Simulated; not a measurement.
# N3Ca3B, r2SCAN: a self-consistent calculation at fixed positions

Program: an electronic-structure code (development build), plane waves with its own PAW datasets. The cell is a slab in vacuum. It was generated, and needn't be a real material.

## Input

Lengths are in Å, energies in eV and positions fractional. Keys for the starting density, mixing and convergence are left out.

```yaml
crystal:
  lattice:
    - [3.654421, 0.0, 0.0]
    - [0.392302, 8.284288, 0.0]
    - [0.0, 0.0, 18.88895974]
  atoms:
    - { symbol: "N", position: [0.031821, 0.324264, 0.45891438] }
    - { symbol: "N", position: [0.964415, 0.661311, 0.46004962] }
    - { symbol: Ca, position: [0.500587, 0.27599, 0.55000169] }
    - { symbol: Ca, position: [0.526798, 0.7222, 0.54310021] }
    - { symbol: "N", position: [0.49748, 0.001383, 0.54141664] }
    - { symbol: Ca, position: [0.983789, 0.998078, 0.45130076] }
    - { symbol: B, position: [0.981944, 0.508551, 0.44999831] }
kpoints:
  mp_grid: { grid: [5, 2, 1], shift: [0.0, 0.0, 0.0] }
magnetization:
  spin_polarized: false
scf:
  occupations: { method: fermi_dirac }
  lower_state_search: "off"
hamiltonian:
  pseudopotentials: { kind: paw }
  xc: r2scan
efield:
  axis: 3
  dipole_correction: true
basis:
  ecutwfc: 500
```

## Result

- Free energy: -6778.4691 eV per cell, -968.3527 eV per atom (its zero depends on the PAW datasets)
- Energy extrapolated to zero smearing: -6778.4174 eV per cell
- Valence electrons: 48
- k-points at the start of the run: 6
- Spin: not polarised

Electrons near each atom are the smooth valence density's integral over a sphere (radii in Å: N 1.02, Ca 1.40, B 1.15). The spheres may overlap, only waves up to 11 Å⁻¹ are summed, and the values aren't ionic charges.

| Atom | Electrons |
|---|---|
| N 1 | 4.79 |
| N 2 | 5.15 |
| Ca 3 | 8.52 |
| Ca 4 | 8.56 |
| N 5 | 4.65 |
| Ca 6 | 8.41 |
| B 7 | 3.97 |

Long-wave Fourier components of the smooth valence density, as its integral over the cell times exp(-iG·r), in electrons:

| h k l | d, Å | Re | Im |
|---|---|---|---|
| 0 0 1 | 18.889 | -45.4 | 0.52 |
| 0 0 2 | 9.444 | 38.1 | -0.84 |
| 0 1 0 | 8.284 | 3.44 | -0.09 |
| 0 1 1 | 7.587 | -2.95 | 0.07 |
| 0 1 -1 | 7.587 | -3.61 | -0.12 |
| 0 0 3 | 6.296 | -27.8 | 0.96 |
| 0 1 2 | 6.228 | 2.20 | 0.13 |
| 0 1 -2 | 6.228 | 3.33 | 0.54 |
| 0 1 3 | 5.013 | -1.31 | -0.44 |
| 0 1 -3 | 5.013 | -2.57 | -1.06 |
| 0 0 4 | 4.722 | 16.4 | -1.00 |
| 0 2 0 | 4.142 | -4.53 | -0.64 |
| 0 1 4 | 4.103 | 0.40 | 0.77 |
| 0 1 -4 | 4.103 | 1.42 | 1.52 |

This state isn't known to be the ground state.
